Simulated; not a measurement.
# CuZn15S16, PBE: a self-consistent calculation at fixed positions

Program: an electronic-structure code (development build), plane waves with its own PAW datasets. The cell is a crystal's, with a point defect. It was generated, and needn't be a real material.

## Input

Lengths are in Å, energies in eV and positions fractional. Keys for the starting density, mixing and convergence are left out.

```yaml
crystal:
  lattice:
    - [-5.41910829, 5.41910829, 5.41910829]
    - [5.41910829, -5.41910829, 5.41910829]
    - [5.41910829, 5.41910829, -5.41910829]
  atoms:
    - { symbol: Cu, position: [0.0, 0.0, 0.0], spin: 2.0 }
    - { symbol: Zn, position: [0.0, 0.25, 0.75] }
    - { symbol: Zn, position: [0.0, 0.5, 0.5] }
    - { symbol: Zn, position: [0.0, 0.75, 0.25] }
    - { symbol: Zn, position: [0.25, 0.0, 0.75] }
    - { symbol: Zn, position: [0.25, 0.25, 0.5] }
    - { symbol: Zn, position: [0.25, 0.5, 0.25] }
    - { symbol: Zn, position: [0.25, 0.75, 0.0] }
    - { symbol: Zn, position: [0.5, 0.0, 0.5] }
    - { symbol: Zn, position: [0.5, 0.25, 0.25] }
    - { symbol: Zn, position: [0.5, 0.5, 0.0] }
    - { symbol: Zn, position: [0.5, 0.75, 0.75] }
    - { symbol: Zn, position: [0.75, 0.0, 0.25] }
    - { symbol: Zn, position: [0.75, 0.25, 0.0] }
    - { symbol: Zn, position: [0.75, 0.5, 0.75] }
    - { symbol: Zn, position: [0.75, 0.75, 0.5] }
    - { symbol: S, position: [0.259532934, 0.259532934, 0.259532934] }
    - { symbol: S, position: [0.25, 0.5, 0.0] }
    - { symbol: S, position: [0.25, 0.75, 0.75] }
    - { symbol: S, position: [0.25, 0.0, 0.5] }
    - { symbol: S, position: [0.5, 0.25, 0.0] }
    - { symbol: S, position: [0.5, 0.5, 0.75] }
    - { symbol: S, position: [0.5, 0.75, 0.5] }
    - { symbol: S, position: [0.5, 0.0, 0.25] }
    - { symbol: S, position: [0.75, 0.25, 0.75] }
    - { symbol: S, position: [0.75, 0.5, 0.5] }
    - { symbol: S, position: [0.75, 0.75, 0.25] }
    - { symbol: S, position: [0.740467066, 0.0, 0.0] }
    - { symbol: S, position: [0.0, 0.25, 0.5] }
    - { symbol: S, position: [0.0, 0.5, 0.25] }
    - { symbol: S, position: [0.0, 0.740467066, 0.0] }
    - { symbol: S, position: [0.0, 0.0, 0.740467066] }
kpoints:
  mp_grid: { grid: [3, 3, 3], shift: [0.5, 0.5, 0.5] }
magnetization:
  spin_polarized: true
scf:
  occupations: { method: fermi_dirac, width: 0.0456 }
hamiltonian:
  pseudopotentials: { kind: paw }
  xc: pbe
basis:
  ecutwfc: 420
total_charge: 1
```

## Result

- Free energy: -70873.5354 eV per cell, -2214.7980 eV per atom (its zero depends on the PAW datasets)
- Energy extrapolated to zero smearing: -70873.4984 eV per cell
- Valence electrons: 294
- k-points at the start of the run: 4
- Spin: collinear, with every site's spin moment under 0.01 μB

Electrons near each atom are the smooth valence density's integral over a sphere (radii in Å: Cu 1.40, Zn 1.40, S 1.32). The spheres may overlap, only waves up to 11 Å⁻¹ are summed, and the values aren't ionic charges.

| Atom | Electrons |
|---|---|
| Cu 1 | 18.31 |
| Zn 2 | 11.43 |
| Zn 3 | 11.42 |
| Zn 4 | 11.43 |
| Zn 5 | 11.43 |
| Zn 6 | 11.43 |
| Zn 7 | 11.43 |
| Zn 8 | 11.43 |
| Zn 9 | 11.42 |
| Zn 10 | 11.43 |
| Zn 11 | 11.42 |
| Zn 12 | 11.43 |
| Zn 13 | 11.43 |
| Zn 14 | 11.43 |
| Zn 15 | 11.43 |
| Zn 16 | 11.43 |
| S 17 | 5.39 |
| S 18 | 5.42 |
| S 19 | 5.42 |
| S 20 | 5.42 |
| S 21 | 5.42 |
| S 22 | 5.42 |
| S 23 | 5.42 |
| S 24 | 5.42 |
| S 25 | 5.42 |
| S 26 | 5.42 |
| S 27 | 5.42 |
| S 28 | 5.39 |
| S 29 | 5.42 |
| S 30 | 5.42 |
| S 31 | 5.39 |
| S 32 | 5.39 |

Long-wave Fourier components of the smooth valence density, as its integral over the cell times exp(-iG·r), in electrons:

| h k l | d, Å | Re | Im |
|---|---|---|---|
| 1 0 -1 | 7.664 | 6.26 | 0.00 |
| 1 -1 0 | 7.664 | 6.26 | 0.00 |
| 0 0 1 | 7.664 | 6.26 | 0.00 |
| 0 1 0 | 7.664 | 6.26 | 0.00 |
| 0 1 -1 | 7.664 | 6.26 | 0.00 |
| 1 0 0 | 7.664 | 6.26 | 0.00 |
| 1 -1 -1 | 5.419 | 5.65 | 0.00 |
| 1 1 -1 | 5.419 | 5.65 | 0.00 |
| 1 -1 1 | 5.419 | 5.65 | 0.00 |
| 0 1 1 | 4.425 | 6.17 | 0.45 |
| 0 1 -2 | 4.425 | 6.17 | 0.45 |
| 0 2 -1 | 4.425 | 6.17 | -0.45 |
| 1 0 -2 | 4.425 | 6.17 | 0.45 |
| 1 1 -2 | 4.425 | 6.17 | 0.45 |

This state isn't known to be the ground state.
